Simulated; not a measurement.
# PdGd6Sr2Zn, PBE: a self-consistent calculation at fixed positions

Program: an electronic-structure code (development build), plane waves with its own PAW datasets. The cell is disordered. It was generated, and needn't be a real material.

## Input

Lengths are in Å, energies in eV and positions fractional. Keys for the starting density, mixing and convergence are left out.

```yaml
crystal:
  lattice:
    - [6.235511, -0.311088, -0.433244]
    - [0.702903, 6.057977, 0.165147]
    - [-0.060936, 0.704467, 6.798217]
  atoms:
    - { symbol: Pd, position: [0.598093, 0.808994, 0.804121] }
    - { symbol: Gd, position: [0.152802, 0.882157, 0.682938] }
    - { symbol: Gd, position: [0.592101, 0.587034, 0.204971] }
    - { symbol: Gd, position: [0.676972, 0.17033, 0.999291] }
    - { symbol: Gd, position: [0.160988, 0.464377, 0.996428] }
    - { symbol: Gd, position: [0.012525, 0.830603, 0.240859] }
    - { symbol: Gd, position: [0.380846, 0.120677, 0.339005] }
    - { symbol: Sr, position: [0.457345, 0.458813, 0.627574] }
    - { symbol: Sr, position: [0.964178, 0.447883, 0.568837] }
    - { symbol: Zn, position: [0.751492, 0.081762, 0.591159] }
kpoints:
  mp_grid: { grid: [3, 3, 3], shift: [0.5, 0.0, 0.5] }
magnetization:
  spin_polarized: false
scf:
  occupations: { method: fermi_dirac }
  lower_state_search: "off"
hamiltonian:
  pseudopotentials: { kind: paw }
  xc: pbe
basis:
  ecutwfc: 420
```

## Result

- Free energy: -73327.5664 eV per cell, -7332.7566 eV per atom (its zero depends on the PAW datasets)
- Energy extrapolated to zero smearing: -73325.3638 eV per cell
- Valence electrons: 158
- k-points at the start of the run: 14
- Spin: not polarised

Electrons near each atom are the smooth valence density's integral over a sphere (radii in Å: Pd 1.40, Gd 1.40, Sr 1.40, Zn 1.40). The spheres may overlap, only waves up to 11 Å⁻¹ are summed, and the values aren't ionic charges.

| Atom | Electrons |
|---|---|
| Pd 1 | 17.39 |
| Gd 2 | 16.07 |
| Gd 3 | 16.05 |
| Gd 4 | 16.04 |
| Gd 5 | 16.05 |
| Gd 6 | 16.06 |
| Gd 7 | 16.10 |
| Sr 8 | 8.40 |
| Sr 9 | 8.36 |
| Zn 10 | 11.58 |

Long-wave Fourier components of the smooth valence density, as its integral over the cell times exp(-iG·r), in electrons:

| h k l | d, Å | Re | Im |
|---|---|---|---|
| 0 0 1 | 6.750 | 4.99 | 1.32 |
| 1 0 0 | 6.219 | -11.7 | 4.63 |
| 0 1 0 | 6.033 | 9.30 | 9.40 |
| 0 1 1 | 4.832 | -20.4 | 8.40 |
| 1 0 -1 | 4.799 | -0.66 | 6.72 |
| 1 1 0 | 4.503 | 4.28 | 17.7 |
| 1 0 1 | 4.378 | -8.81 | 6.38 |
| 0 1 -1 | 4.225 | -8.65 | -6.80 |
| 1 -1 0 | 4.177 | -2.66 | -2.53 |
| 1 -1 -1 | 3.826 | 23.2 | 36.0 |
| 1 1 1 | 3.805 | -1.16 | 11.9 |
| 1 1 -1 | 3.689 | -8.63 | 5.91 |
| 0 0 2 | 3.375 | -13.9 | -14.4 |
| 1 -1 1 | 3.329 | -31.2 | 3.71 |

This state isn't known to be the ground state.
